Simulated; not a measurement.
# GdTl, PBE: a self-consistent calculation at fixed positions

Program: an electronic-structure code (development build), plane waves with its own PAW datasets. The cell is a known structure type with other elements put in, then strained and with its atoms displaced. It was generated, and needn't be a real material.

## Input

Lengths are in Å, energies in eV and positions fractional. Keys for the starting density, mixing and convergence are left out.

```yaml
crystal:
  lattice:
    - [3.698925, -0.122841, -0.013409]
    - [-0.122841, 3.520896, -0.037298]
    - [-0.013409, -0.037298, 3.764648]
  atoms:
    - { symbol: Gd, position: [0.016351, 0.989747, 0.012188] }
    - { symbol: Tl, position: [0.462609, 0.529458, 0.493629] }
kpoints:
  mp_grid: { grid: [5, 5, 5], shift: [0.0, 0.5, 0.5] }
magnetization:
  spin_polarized: true
scf:
  occupations: { method: fermi_dirac, width: 0.0493 }
hamiltonian:
  pseudopotentials: { kind: paw }
  xc: pbe
basis:
  ecutwfc: 420
```

## Result

- Free energy: -20776.7601 eV per cell, -10388.3800 eV per atom (its zero depends on the PAW datasets)
- Energy extrapolated to zero smearing: -20776.7537 eV per cell
- Valence electrons: 31
- k-points at the start of the run: 63
- Spin: collinear
- Total spin moment of the cell: about 7.3 μB

Electrons near each atom are the smooth valence density's integral over a sphere (radii in Å: Gd 1.40, Tl 1.40). The spheres may overlap, only waves up to 11 Å⁻¹ are summed, and the values aren't ionic charges. The spin moments are the program's own, from other spheres that don't overlap.

| Atom | Electrons | Spin moment, μB |
|---|---|---|
| Gd 1 | 15.84 | 7.05 |
| Tl 2 | 11.53 | -0.02 |

Long-wave Fourier components of the smooth valence density, as its integral over the cell times exp(-iG·r), in electrons:

| h k l | d, Å | Re | Im |
|---|---|---|---|
| 0 0 1 | 3.764 | 3.76 | -1.29 |
| 1 0 0 | 3.692 | 3.93 | -3.23 |
| 0 1 0 | 3.514 | 3.78 | 2.26 |
| 1 0 -1 | 2.647 | 15.0 | 0.90 |
| 1 -1 0 | 2.637 | 14.5 | 0.88 |
| 1 0 1 | 2.625 | 14.6 | -0.04 |
| 0 1 -1 | 2.596 | 14.6 | -0.01 |
| 0 1 1 | 2.542 | 14.4 | -0.91 |
| 1 1 0 | 2.463 | 13.9 | -0.06 |
| 1 -1 1 | 2.170 | 3.30 | -3.70 |
| 1 -1 -1 | 2.150 | 3.31 | -2.24 |
| 1 1 -1 | 2.080 | 2.96 | 0.23 |
| 1 1 1 | 2.042 | 2.89 | -1.12 |
| 0 0 2 | 1.882 | 9.17 | -0.64 |

This state isn't known to be the ground state.
